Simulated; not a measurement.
# LuP, r2SCAN: a self-consistent calculation at fixed positions

Program: an electronic-structure code (development build), plane waves with its own PAW datasets. The cell is a known structure type with other elements put in, at an estimated volume, with no exact symmetry. It was generated, and needn't be a real material.

## Input

Lengths are in Å, energies in eV and positions fractional. Keys for the starting density, mixing and convergence are left out.

```yaml
crystal:
  lattice:
    - [-0.00711945, 2.79487699, 2.81712615]
    - [2.78926594, -0.00351249, 2.81351818]
    - [2.77297724, 2.77498133, 0.01277621]
  atoms:
    - { symbol: Lu, position: [0.013497, 0.016823, 0.977944] }
    - { symbol: P, position: [0.494116, 0.505357, 0.501741] }
kpoints:
  mp_grid: { grid: [6, 6, 6], shift: [0.5, 0.0, 0.5] }
magnetization:
  spin_polarized: false
scf:
  occupations: { method: fermi_dirac, width: 0.0457 }
  lower_state_search: "off"
hamiltonian:
  pseudopotentials: { kind: paw }
  xc: r2scan
basis:
  ecutwfc: 500
```

## Result

- Free energy: -15506.4432 eV per cell, -7753.2216 eV per atom (its zero depends on the PAW datasets)
- Energy extrapolated to zero smearing: -15506.4424 eV per cell
- Valence electrons: 30
- k-points at the start of the run: 108
- Spin: not polarised

Electrons near each atom are the smooth valence density's integral over a sphere (radii in Å: Lu 1.40, P 1.39). The spheres may overlap, only waves up to 11 Å⁻¹ are summed, and the values aren't ionic charges.

| Atom | Electrons |
|---|---|
| Lu 1 | 22.83 |
| P 2 | 4.71 |

Long-wave Fourier components of the smooth valence density, as its integral over the cell times exp(-iG·r), in electrons:

| h k l | d, Å | Re | Im |
|---|---|---|---|
| 1 0 0 | 3.237 | 15.7 | -1.61 |
| 0 1 0 | 3.232 | 15.6 | -1.82 |
| 1 1 1 | 3.226 | 15.7 | -0.92 |
| 0 0 1 | 3.207 | 15.5 | 2.50 |
| 1 1 0 | 2.809 | 17.8 | -3.11 |
| 1 0 1 | 2.787 | 17.9 | 0.92 |
| 0 1 1 | 2.785 | 17.9 | 0.47 |
| 2 1 1 | 1.984 | 12.6 | -1.69 |
| 1 2 1 | 1.981 | 12.5 | -1.96 |
| 1 -1 0 | 1.978 | 12.7 | 0.28 |
| 1 0 -1 | 1.974 | 12.3 | -2.73 |
| 0 1 -1 | 1.972 | 12.3 | -3.00 |
| 1 1 2 | 1.962 | 12.5 | 1.06 |
| 2 2 1 | 1.694 | 10.2 | -2.48 |

This state isn't known to be the ground state.
